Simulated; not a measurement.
# Zn2Se8Ti2Li2, a composed functional: a self-consistent calculation at fixed positions

Program: an electronic-structure code (development build), plane waves with its own PAW datasets. The cell is a stack of two films. It was generated, and needn't be a real material.

## Input

Lengths are in Å, energies in eV and positions fractional. Keys for the starting density, mixing and convergence are left out.

```yaml
crystal:
  lattice:
    - [5.873488, -0.021379, -0.014838]
    - [0.0135, -3.676938, 0.026307]
    - [-0.031903, -0.089572, 12.569628]
  atoms:
    - { symbol: Zn, position: [0.670995, 0.021272, 0.425813] }
    - { symbol: Zn, position: [0.164759, 0.543832, 0.186829] }
    - { symbol: Se, position: [0.957314, 0.006261, 0.073028] }
    - { symbol: Se, position: [0.868293, 0.500208, 0.3385] }
    - { symbol: Se, position: [0.375598, 0.023027, 0.282591] }
    - { symbol: Se, position: [0.451372, 0.571445, 0.03871] }
    - { symbol: Ti, position: [0.803176, 0.615327, 0.682632] }
    - { symbol: Ti, position: [0.828534, 0.119487, 0.911178] }
    - { symbol: Se, position: [0.102368, 0.647354, 0.529088] }
    - { symbol: Se, position: [0.055662, 0.133653, 0.773836] }
    - { symbol: Se, position: [0.536757, 0.127563, 0.615941] }
    - { symbol: Se, position: [0.555381, 0.528761, 0.851103] }
    - { symbol: Li, position: [0.286836, 0.607071, 0.688702] }
    - { symbol: Li, position: [0.331672, 0.124928, 0.925442] }
kpoints:
  mp_grid: { grid: [3, 5, 2], shift: [0.5, 0.5, 0.0] }
magnetization:
  spin_polarized: false
scf:
  occupations: { method: methfessel_paxton, width: 0.016 }
  lower_state_search: "off"
hamiltonian:
  pseudopotentials: { kind: paw }
  xc: { exchange: { pbe: 0.62, rpbe: 0.38 }, correlation: pbesol }
total_charge: 1
basis:
  ecutwfc: 420
```

## Result

- Free energy: -55910.7725 eV per cell, -3993.6266 eV per atom (its zero depends on the PAW datasets)
- Energy extrapolated to zero smearing: -55910.7724 eV per cell
- Valence electrons: 181
- k-points at the start of the run: 16
- Spin: not polarised

Electrons near each atom are the smooth valence density's integral over a sphere (radii in Å: Zn 1.40, Se 1.40, Ti 1.40, Li 1.40). The spheres may overlap, only waves up to 11 Å⁻¹ are summed, and the values aren't ionic charges.

| Atom | Electrons |
|---|---|
| Zn 1 | 11.25 |
| Zn 2 | 11.30 |
| Se 3 | 15.15 |
| Se 4 | 14.89 |
| Se 5 | 14.89 |
| Se 6 | 14.98 |
| Ti 7 | 10.93 |
| Ti 8 | 11.44 |
| Se 9 | 14.85 |
| Se 10 | 15.38 |
| Se 11 | 15.12 |
| Se 12 | 15.37 |
| Li 13 | 3.28 |
| Li 14 | 3.37 |

Long-wave Fourier components of the smooth valence density, as its integral over the cell times exp(-iG·r), in electrons:

| h k l | d, Å | Re | Im |
|---|---|---|---|
| 0 0 1 | 12.569 | 2.91 | 6.53 |
| 0 0 2 | 6.284 | -4.76 | 1.72 |
| 1 0 0 | 5.873 | 3.96 | 8.81 |
| 1 0 -1 | 5.332 | 11.9 | -1.45 |
| 1 0 1 | 5.311 | -16.3 | -9.16 |
| 1 0 -2 | 4.302 | 15.3 | 13.4 |
| 1 0 2 | 4.280 | -25.4 | 2.68 |
| 0 0 3 | 4.189 | 10.4 | -0.50 |
| 0 1 0 | 3.677 | -1.37 | -2.16 |
| 0 1 1 | 3.542 | 7.10 | -5.53 |
| 0 1 -1 | 3.515 | -12.4 | -4.03 |
| 1 0 -3 | 3.419 | -25.7 | 38.5 |
| 1 0 3 | 3.402 | -2.31 | -3.69 |
| 0 1 2 | 3.193 | 13.7 | 11.5 |

This state isn't known to be the ground state.
